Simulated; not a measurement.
# Cu2O4Cs2, r2SCAN +U: a self-consistent calculation at fixed positions

Program: an electronic-structure code (development build), plane waves with its own PAW datasets. The cell matches entry 1527507 of the Crystallography Open Database, at 1.050 times its volume per atom.

## Input

Lengths are in Å, energies in eV and positions fractional. Keys for the starting density, mixing and convergence are left out.

```yaml
crystal:
  lattice:
    - [2.65234879, 6.19389497, 0.0]
    - [2.65234879, -6.19389497, 0.0]
    - [0.0, 0.0, -5.51810496]
  atoms:
    - { symbol: Cu, position: [0.0, 0.0, 0.75] }
    - { symbol: Cu, position: [0.0, 0.0, 0.25] }
    - { symbol: O, position: [0.103, 0.897, 0.0] }
    - { symbol: O, position: [0.897, 0.103, 0.5] }
    - { symbol: O, position: [0.897, 0.103, 0.0] }
    - { symbol: O, position: [0.103, 0.897, 0.5] }
    - { symbol: Cs, position: [0.319, 0.681, 0.75] }
    - { symbol: Cs, position: [0.681, 0.319, 0.25] }
kpoints:
  mp_grid: { grid: [4, 4, 3], shift: [0.0, 0.0, 0.5] }
magnetization:
  spin_polarized: true
scf:
  occupations: { method: fermi_dirac, width: 0.0146 }
hamiltonian:
  pseudopotentials: { kind: paw }
  xc: r2scan
  hubbard:
    projectors: all-electron-ortho-atomic
    sites: [{ species: Cu, l: d, u_eff: 4.1 }]
basis:
  ecutwfc: 500
```

## Result

- Free energy: -26904.9147 eV per cell, -3363.1143 eV per atom (its zero depends on the PAW datasets)
- Energy extrapolated to zero smearing: -26904.9147 eV per cell
- Valence electrons: 80
- k-points at the start of the run: 14
- Spin: collinear, with every site's spin moment under 0.01 μB

Electrons near each atom are the smooth valence density's integral over a sphere (radii in Å: Cu 1.40, O 0.95, Cs 1.40). The spheres may overlap, only waves up to 11 Å⁻¹ are summed, and the values aren't ionic charges.

| Atom | Electrons |
|---|---|
| Cu 1 | 19.50 |
| Cu 2 | 19.50 |
| O 3 | 5.59 |
| O 4 | 5.59 |
| O 5 | 5.59 |
| O 6 | 5.59 |
| Cs 7 | 6.70 |
| Cs 8 | 6.70 |

Long-wave Fourier components of the smooth valence density, as its integral over the cell times exp(-iG·r), in electrons:

| h k l | d, Å | Re | Im |
|---|---|---|---|
| 1 -1 0 | 6.194 | 32.6 | 0.00 |
| 0 1 0 | 4.876 | 46.5 | 0.00 |
| 1 0 0 | 4.876 | 46.5 | 0.00 |
| 1 -1 1 | 4.120 | -7.45 | 0.00 |
| 1 -1 -1 | 4.120 | 7.45 | 0.00 |
| 0 1 1 | 3.654 | -7.63 | 0.00 |
| 0 1 -1 | 3.654 | 7.63 | 0.00 |
| 1 0 1 | 3.654 | 7.63 | 0.00 |
| 1 0 -1 | 3.654 | -7.63 | 0.00 |
| 1 -2 0 | 3.258 | 29.6 | 0.00 |
| 2 -1 0 | 3.258 | 29.6 | 0.00 |
| 2 -2 0 | 3.097 | 12.3 | 0.00 |
| 1 -2 1 | 2.806 | -1.37 | 0.00 |
| 1 -2 -1 | 2.806 | 1.37 | 0.00 |

This state isn't known to be the ground state.
